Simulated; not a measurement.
# Ni10Th2, r2SCAN: a self-consistent calculation at fixed positions

Program: an electronic-structure code (development build), plane waves with its own PAW datasets. The cell is strained, with displaced atoms. It was generated, and needn't be a real material.

## Input

Lengths are in Å, energies in eV and positions fractional. Keys for the starting density, mixing and convergence are left out.

```yaml
crystal:
  lattice:
    - [2.537833, 4.417423, -0.007547]
    - [-2.568729, 4.428211, 4.127605]
    - [2.5536, -4.433576, 4.123997]
  atoms:
    - { symbol: Ni, position: [0.307456, 0.641357, 0.324585] }
    - { symbol: Ni, position: [0.351829, 0.165956, 0.79116] }
    - { symbol: Ni, position: [0.599355, 0.830239, 0.1315] }
    - { symbol: Ni, position: [0.680299, 0.343089, 0.654177] }
    - { symbol: Ni, position: [0.501501, 0.514112, 0.970543] }
    - { symbol: Ni, position: [0.506444, 0.988922, 0.501526] }
    - { symbol: Ni, position: [0.520532, 0.223647, 0.269325] }
    - { symbol: Ni, position: [0.469394, 0.754931, 0.727119] }
    - { symbol: Ni, position: [0.002888, 0.505906, 0.998327] }
    - { symbol: Ni, position: [0.993283, 0.036725, 0.50997] }
    - { symbol: Th, position: [0.003614, 0.976699, 0.967162] }
    - { symbol: Th, position: [0.056238, 0.458462, 0.51335] }
kpoints:
  mp_grid: { grid: [4, 3, 3], shift: [0.0, 0.5, 0.0] }
magnetization:
  spin_polarized: false
scf:
  occupations: { method: fermi_dirac, width: 0.0137 }
  lower_state_search: "off"
hamiltonian:
  pseudopotentials: { kind: paw }
  xc: r2scan
basis:
  ecutwfc: 500
```

## Result

- Free energy: -84943.4152 eV per cell, -7078.6179 eV per atom (its zero depends on the PAW datasets)
- Energy extrapolated to zero smearing: -84943.4089 eV per cell
- Valence electrons: 204
- k-points at the start of the run: 19
- Spin: not polarised

Electrons near each atom are the smooth valence density's integral over a sphere (radii in Å: Ni 1.38, Th 1.40). The spheres may overlap, only waves up to 11 Å⁻¹ are summed, and the values aren't ionic charges.

| Atom | Electrons |
|---|---|
| Ni 1 | 17.66 |
| Ni 2 | 17.95 |
| Ni 3 | 17.80 |
| Ni 4 | 17.91 |
| Ni 5 | 17.75 |
| Ni 6 | 17.81 |
| Ni 7 | 17.69 |
| Ni 8 | 17.82 |
| Ni 9 | 17.64 |
| Ni 10 | 17.85 |
| Th 11 | 8.53 |
| Th 12 | 8.62 |

Long-wave Fourier components of the smooth valence density, as the integral over the cell of the density times exp(-iG·r), in electrons:

| h k l | d, Å | Re | Im |
|---|---|---|---|
| 0 1 0 | 6.045 | -0.23 | -2.11 |
| 0 0 1 | 6.029 | -6.26 | 9.71 |
| 0 1 -1 | 4.428 | -46.6 | 14.1 |
| 1 1 -1 | 4.424 | -47.0 | -4.07 |
| 1 0 0 | 4.408 | -52.2 | -6.33 |
| 1 0 -1 | 4.341 | 0.67 | 2.50 |
| 1 1 0 | 4.329 | 2.21 | -4.69 |
| 0 1 1 | 4.126 | -19.1 | 14.7 |
| 1 1 -2 | 3.103 | 16.4 | -14.1 |
| 1 2 -1 | 3.103 | 13.1 | 6.77 |
| 1 -1 0 | 3.096 | -14.1 | 9.21 |
| 1 0 1 | 3.088 | -0.95 | 1.04 |
| 0 2 0 | 3.022 | 11.2 | -9.31 |
| 1 0 -2 | 3.019 | 13.0 | 8.49 |

This state isn't known to be the ground state. Spin polarisation was switched off, and a magnetic state may lie much lower.
